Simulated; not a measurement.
# MgLi, PBE: a self-consistent calculation at fixed positions

Program: an electronic-structure code (development build), plane waves with its own PAW datasets. The cell is a known structure type with other elements put in, then strained and with its atoms displaced. It was generated, and needn't be a real material.

## Input

Lengths are in Å, energies in eV and positions fractional. Keys for the starting density, mixing and convergence are left out.

```yaml
crystal:
  lattice:
    - [1.425215, 2.488958, -0.024205]
    - [-1.35995, 2.451277, -0.053147]
    - [0.043396, -0.066965, 4.320693]
  atoms:
    - { symbol: Mg, position: [0.165478, 0.306101, 0.472234] }
    - { symbol: Li, position: [0.993428, 0.060554, 0.026984] }
kpoints:
  mp_grid: { grid: [7, 7, 4], shift: [0.0, 0.5, 0.0] }
magnetization:
  spin_polarized: false
scf:
  occupations: { method: fermi_dirac }
  lower_state_search: "off"
hamiltonian:
  pseudopotentials: { kind: paw }
  xc: pbe
basis:
  ecutwfc: 420
```

## Result

- Free energy: -2127.6371 eV per cell, -1063.8185 eV per atom (its zero depends on the PAW datasets)
- Energy extrapolated to zero smearing: -2127.6224 eV per cell
- Valence electrons: 13
- k-points at the start of the run: 99
- Spin: not polarised

Electrons near each atom are the smooth valence density's integral over a sphere (radii in Å: Mg 1.40, Li 1.40). The spheres may overlap, only waves up to 11 Å⁻¹ are summed, and the values aren't ionic charges.

| Atom | Electrons |
|---|---|
| Mg 1 | 9.19 |
| Li 2 | 2.96 |

Long-wave Fourier components of the smooth valence density, as its integral over the cell times exp(-iG·r), in electrons:

| h k l | d, Å | Re | Im |
|---|---|---|---|
| 0 0 1 | 4.318 | -5.82 | -1.83 |
| 1 1 0 | 2.469 | -4.76 | -1.68 |
| 1 0 0 | 2.454 | 4.86 | -5.44 |
| 0 1 0 | 2.397 | -0.69 | -6.51 |
| 1 1 -1 | 2.173 | 7.52 | -0.23 |
| 0 0 2 | 2.159 | 7.08 | 1.56 |
| 1 0 1 | 2.136 | -2.35 | 4.35 |
| 1 0 -1 | 2.131 | -0.59 | 5.90 |
| 0 1 -1 | 2.126 | 4.47 | 4.82 |
| 1 1 1 | 2.115 | 6.89 | 1.31 |
| 0 1 1 | 2.067 | 2.33 | 4.98 |
| 1 1 -2 | 1.651 | -3.62 | 0.84 |
| 0 1 -2 | 1.632 | -1.88 | -3.86 |
| 1 0 2 | 1.623 | 5.07 | -3.54 |

This state isn't known to be the ground state.
